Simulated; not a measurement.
# N2Ge2Ca6, a composed functional: a self-consistent calculation at fixed positions

Program: an electronic-structure code (development build), plane waves with its own PAW datasets. The cell is strained, with displaced atoms. It was generated, and needn't be a real material.

## Input

Lengths are in Å, energies in eV and positions fractional. Keys for the starting density, mixing and convergence are left out.

```yaml
crystal:
  lattice:
    - [9.587966, 0.002596, -0.008233]
    - [0.001298, 4.795343, 0.000996]
    - [-0.004117, 0.000996, 4.777995]
  atoms:
    - { symbol: "N", position: [0.240569, 0.493223, 0.490727] }
    - { symbol: "N", position: [0.747101, 0.506173, 0.501678] }
    - { symbol: Ge, position: [0.003319, 0.003185, 0.999098] }
    - { symbol: Ge, position: [0.506734, 0.995531, 0.007097] }
    - { symbol: Ca, position: [0.997268, 0.50496, 0.490833] }
    - { symbol: Ca, position: [0.498897, 0.503299, 0.473045] }
    - { symbol: Ca, position: [0.249935, 0.006198, 0.490966] }
    - { symbol: Ca, position: [0.756598, 0.998237, 0.509631] }
    - { symbol: Ca, position: [0.254201, 0.491857, 0.989027] }
    - { symbol: Ca, position: [0.750575, 0.515686, 0.99172] }
kpoints:
  mp_grid: { grid: [2, 4, 4], shift: [0.5, 0.5, 0.5] }
magnetization:
  spin_polarized: false
scf:
  occupations: { method: fermi_dirac }
  lower_state_search: "off"
hamiltonian:
  pseudopotentials: { kind: paw }
  xc: { exchange: r2scan, correlation: pbe }
basis:
  ecutwfc: 500
```

## Result

- Free energy: -20313.3711 eV per cell, -2031.3371 eV per atom (its zero depends on the PAW datasets)
- Energy extrapolated to zero smearing: -20313.2423 eV per cell
- Valence electrons: 98
- k-points at the start of the run: 16
- Spin: not polarised

Electrons near each atom are the smooth valence density's integral over a sphere (radii in Å: N 1.02, Ge 1.40, Ca 1.40). The spheres may overlap, only waves up to 11 Å⁻¹ are summed, and the values aren't ionic charges.

| Atom | Electrons |
|---|---|
| N 1 | 4.84 |
| N 2 | 4.84 |
| Ge 3 | 12.84 |
| Ge 4 | 12.84 |
| Ca 5 | 8.53 |
| Ca 6 | 8.50 |
| Ca 7 | 8.51 |
| Ca 8 | 8.51 |
| Ca 9 | 8.51 |
| Ca 10 | 8.52 |

Long-wave Fourier components of the smooth valence density, as its integral over the cell times exp(-iG·r), in electrons:

| h k l | d, Å | Re | Im |
|---|---|---|---|
| 1 0 0 | 9.588 | 0.39 | 0.39 |
| 0 1 0 | 4.795 | -0.31 | 0.62 |
| 2 0 0 | 4.794 | -0.34 | -0.81 |
| 0 0 1 | 4.778 | -0.23 | -1.46 |
| 1 1 0 | 4.290 | -1.54 | -0.30 |
| 1 -1 0 | 4.288 | 2.11 | 0.67 |
| 1 0 -1 | 4.279 | 0.28 | -1.19 |
| 1 0 1 | 4.274 | -1.75 | 1.55 |
| 2 1 0 | 3.391 | 16.4 | -0.55 |
| 2 -1 0 | 3.389 | 16.3 | -1.15 |
| 2 0 -1 | 3.387 | 16.5 | 1.25 |
| 0 1 1 | 3.385 | 16.4 | 0.69 |
| 0 1 -1 | 3.384 | 16.4 | -0.20 |
| 2 0 1 | 3.381 | 16.3 | -3.49 |

This state isn't known to be the ground state.
